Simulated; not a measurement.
# O3Cs2Nd2, PBE: a self-consistent calculation at fixed positions

Program: an electronic-structure code (development build), plane waves with its own PAW datasets. The cell is a crystal's, with a point defect. It was generated, and needn't be a real material.

## Input

Lengths are in Å, energies in eV and positions fractional. Keys for the starting density, mixing and convergence are left out.

```yaml
crystal:
  lattice:
    - [3.679408, 0.085377, 0.008697]
    - [-1.765765, 3.238437, 0.056863]
    - [0.032495, 0.264089, 13.407757]
  atoms:
    - { symbol: O, position: [0.309426, 0.620091, 0.425704] }
    - { symbol: O, position: [0.678078, 0.292015, 0.930629] }
    - { symbol: O, position: [0.341049, 0.641156, 0.073028] }
    - { symbol: Cs, position: [0.671469, 0.3138, 0.254885] }
    - { symbol: Cs, position: [0.337266, 0.654611, 0.745539] }
    - { symbol: Nd, position: [0.955767, 0.003425, 0.487766] }
    - { symbol: Nd, position: [0.965065, 0.943341, 0.001504] }
kpoints:
  mp_grid: { grid: [6, 6, 2], shift: [0.5, 0.5, 0.0] }
magnetization:
  spin_polarized: false
scf:
  occupations: { method: fermi_dirac }
  lower_state_search: "off"
hamiltonian:
  pseudopotentials: { kind: paw }
  xc: pbe
basis:
  ecutwfc: 420
```

## Result

- Free energy: -27708.8950 eV per cell, -3958.4136 eV per atom (its zero depends on the PAW datasets)
- Energy extrapolated to zero smearing: -27708.3079 eV per cell
- Valence electrons: 64
- k-points at the start of the run: 36
- Spin: not polarised

Electrons near each atom are the smooth valence density's integral over a sphere (radii in Å: O 0.95, Cs 1.40, Nd 1.40). The spheres may overlap, only waves up to 11 Å⁻¹ are summed, and the values aren't ionic charges.

| Atom | Electrons |
|---|---|
| O 1 | 5.66 |
| O 2 | 5.63 |
| O 3 | 5.63 |
| Cs 4 | 6.74 |
| Cs 5 | 6.73 |
| Nd 6 | 11.69 |
| Nd 7 | 11.70 |

Long-wave Fourier components of the smooth valence density, as its integral over the cell times exp(-iG·r), in electrons:

| h k l | d, Å | Re | Im |
|---|---|---|---|
| 0 0 1 | 13.400 | 4.96 | -3.93 |
| 0 0 2 | 6.700 | 20.1 | 6.00 |
| 0 0 3 | 4.467 | 2.75 | -7.74 |
| 0 0 4 | 3.350 | 18.1 | 6.57 |
| 0 1 0 | 3.277 | 2.87 | 4.30 |
| 1 0 0 | 3.271 | 4.06 | -0.44 |
| 0 1 1 | 3.211 | -1.86 | 0.12 |
| 1 0 1 | 3.194 | -2.07 | 4.01 |
| 1 0 -1 | 3.161 | -2.71 | 3.46 |
| 0 1 -1 | 3.155 | -0.41 | -2.19 |
| 1 -1 0 | 3.146 | 3.33 | 7.22 |
| 1 -1 -1 | 3.073 | -2.71 | -5.48 |
| 1 -1 1 | 3.052 | -2.44 | -5.45 |
| 0 1 2 | 2.989 | 15.0 | 3.25 |

This state isn't known to be the ground state.
